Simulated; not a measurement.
# Mn12Dy, PBE: a self-consistent calculation at fixed positions

Program: an electronic-structure code (development build), plane waves with its own PAW datasets. The cell is strained, with displaced atoms. It was generated, and needn't be a real material.

## Input

Lengths are in Å, energies in eV and positions fractional. Keys for the starting density, mixing and convergence are left out.

```yaml
crystal:
  lattice:
    - [-0.022087, 0.02739, 4.857715]
    - [4.360805, -4.357707, 2.384299]
    - [4.33167, 4.306485, -2.424082]
  atoms:
    - { symbol: Mn, position: [0.990918, 0.366421, 0.340481] }
    - { symbol: Mn, position: [0.364665, 0.639147, 0.363798] }
    - { symbol: Mn, position: [0.983561, 0.624412, 0.636357] }
    - { symbol: Mn, position: [0.65002, 0.353912, 0.637752] }
    - { symbol: Mn, position: [0.506509, 0.019381, 0.529168] }
    - { symbol: Mn, position: [0.48293, 0.47474, 0.983723] }
    - { symbol: Mn, position: [0.974393, 0.998457, 0.492656] }
    - { symbol: Mn, position: [0.984513, 0.521976, 0.999354] }
    - { symbol: Mn, position: [0.494871, 0.781675, 0.780846] }
    - { symbol: Mn, position: [0.275307, 0.21336, 0.780704] }
    - { symbol: Mn, position: [0.486141, 0.226961, 0.202113] }
    - { symbol: Mn, position: [0.710263, 0.7811, 0.209584] }
    - { symbol: Dy, position: [0.017692, 0.003374, 0.011233] }
kpoints:
  mp_grid: { grid: [4, 3, 3], shift: [0.0, 0.5, 0.5] }
magnetization:
  spin_polarized: false
scf:
  occupations: { method: fermi_dirac }
  lower_state_search: "off"
hamiltonian:
  pseudopotentials: { kind: paw }
  xc: pbe
basis:
  ecutwfc: 420
```

## Result

- Free energy: -57384.4218 eV per cell, -4414.1863 eV per atom (its zero depends on the PAW datasets)
- Energy extrapolated to zero smearing: -57383.7099 eV per cell
- Valence electrons: 200
- k-points at the start of the run: 19
- Spin: not polarised

Electrons near each atom are the smooth valence density's integral over a sphere (radii in Å: Mn 1.40, Dy 1.40). The spheres may overlap, only waves up to 11 Å⁻¹ are summed, and the values aren't ionic charges.

| Atom | Electrons |
|---|---|
| Mn 1 | 14.51 |
| Mn 2 | 14.46 |
| Mn 3 | 14.51 |
| Mn 4 | 14.57 |
| Mn 5 | 14.84 |
| Mn 6 | 14.94 |
| Mn 7 | 14.79 |
| Mn 8 | 14.91 |
| Mn 9 | 14.66 |
| Mn 10 | 14.80 |
| Mn 11 | 14.72 |
| Mn 12 | 14.63 |
| Dy 13 | 17.92 |

Long-wave Fourier components of the smooth valence density, as its integral over the cell times exp(-iG·r), in electrons:

| h k l | d, Å | Re | Im |
|---|---|---|---|
| 0 1 0 | 6.182 | -7.58 | -3.12 |
| 0 0 1 | 6.110 | -3.60 | 1.50 |
| 0 1 1 | 4.346 | -10.2 | 0.65 |
| 0 1 -1 | 4.345 | -11.7 | -1.40 |
| 1 0 0 | 4.261 | -5.17 | 1.63 |
| 1 0 -1 | 4.256 | -4.33 | -0.73 |
| 1 1 0 | 4.224 | -7.25 | 1.60 |
| 1 1 -1 | 4.220 | -6.59 | 1.86 |
| 0 2 0 | 3.091 | 9.15 | -2.34 |
| 1 -1 0 | 3.065 | 10.5 | -3.59 |
| 1 -1 -1 | 3.063 | 11.6 | -1.11 |
| 0 0 2 | 3.055 | 7.40 | -6.39 |
| 1 0 1 | 3.035 | 9.41 | -8.94 |
| 1 0 -2 | 3.031 | 6.30 | -0.19 |

This state isn't known to be the ground state.
